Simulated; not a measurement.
# NiBaTb2O5, PBE: a self-consistent calculation at fixed positions

Program: an electronic-structure code (development build), plane waves with its own PAW datasets. The cell is strained, with displaced atoms. It was generated, and needn't be a real material.

## Input

Lengths are in Å, energies in eV and positions fractional. Keys for the starting density, mixing and convergence are left out.

```yaml
crystal:
  lattice:
    - [0.056503, 5.854829, 0.067038]
    - [3.785248, 0.036854, 0.012667]
    - [1.901778, 2.879919, -5.676732]
  atoms:
    - { symbol: Ni, position: [0.49035, 0.516908, 0.000294] }
    - { symbol: Ba, position: [0.978582, 0.940292, 0.025712] }
    - { symbol: Tb, position: [0.685551, 0.211307, 0.593096] }
    - { symbol: Tb, position: [0.317079, 0.842228, 0.386382] }
    - { symbol: O, position: [0.13017, 0.277918, 0.329302] }
    - { symbol: O, position: [0.567469, 0.322681, 0.346942] }
    - { symbol: O, position: [0.873419, 0.639641, 0.629711] }
    - { symbol: O, position: [0.412691, 0.617841, 0.650869] }
    - { symbol: O, position: [0.529153, 0.96042, 0.976968] }
kpoints:
  mp_grid: { grid: [4, 5, 3], shift: [0.5, 0.5, 0.0] }
magnetization:
  spin_polarized: false
scf:
  occupations: { method: fermi_dirac }
  lower_state_search: "off"
hamiltonian:
  pseudopotentials: { kind: paw }
  xc: pbe
basis:
  ecutwfc: 420
```

## Result

- Free energy: -34510.4195 eV per cell, -3834.4911 eV per atom (its zero depends on the PAW datasets)
- Energy extrapolated to zero smearing: -34509.7383 eV per cell
- Valence electrons: 96
- k-points at the start of the run: 30
- Spin: not polarised

Electrons near each atom are the smooth valence density's integral over a sphere (radii in Å: Ni 1.38, Ba 1.40, Tb 1.40, O 0.95). The spheres may overlap, only waves up to 11 Å⁻¹ are summed, and the values aren't ionic charges.

| Atom | Electrons |
|---|---|
| Ni 1 | 18.26 |
| Ba 2 | 7.34 |
| Tb 3 | 17.43 |
| Tb 4 | 17.41 |
| O 5 | 5.67 |
| O 6 | 5.73 |
| O 7 | 5.63 |
| O 8 | 5.69 |
| O 9 | 5.84 |

Long-wave Fourier components of the smooth valence density, as its integral over the cell times exp(-iG·r), in electrons:

| h k l | d, Å | Re | Im |
|---|---|---|---|
| 0 0 1 | 5.715 | -9.80 | -2.89 |
| 1 0 0 | 5.259 | -29.8 | 0.34 |
| 1 0 1 | 5.162 | -23.5 | -1.93 |
| 0 1 0 | 3.600 | -5.13 | 0.51 |
| 0 1 1 | 3.586 | -6.89 | 1.32 |
| 1 0 -1 | 3.227 | 9.58 | 0.00 |
| 1 1 1 | 3.206 | -10.0 | 2.92 |
| 1 0 2 | 3.160 | 6.72 | 1.24 |
| 1 -1 0 | 3.151 | -6.12 | -1.53 |
| 2 0 1 | 2.926 | 27.4 | 0.09 |
| 0 0 2 | 2.858 | 20.8 | 0.23 |
| 1 1 0 | 2.818 | 26.0 | -2.10 |
| 1 1 2 | 2.775 | 30.1 | -1.51 |
| 1 -1 -1 | 2.767 | 28.0 | 8.36 |

This state isn't known to be the ground state.
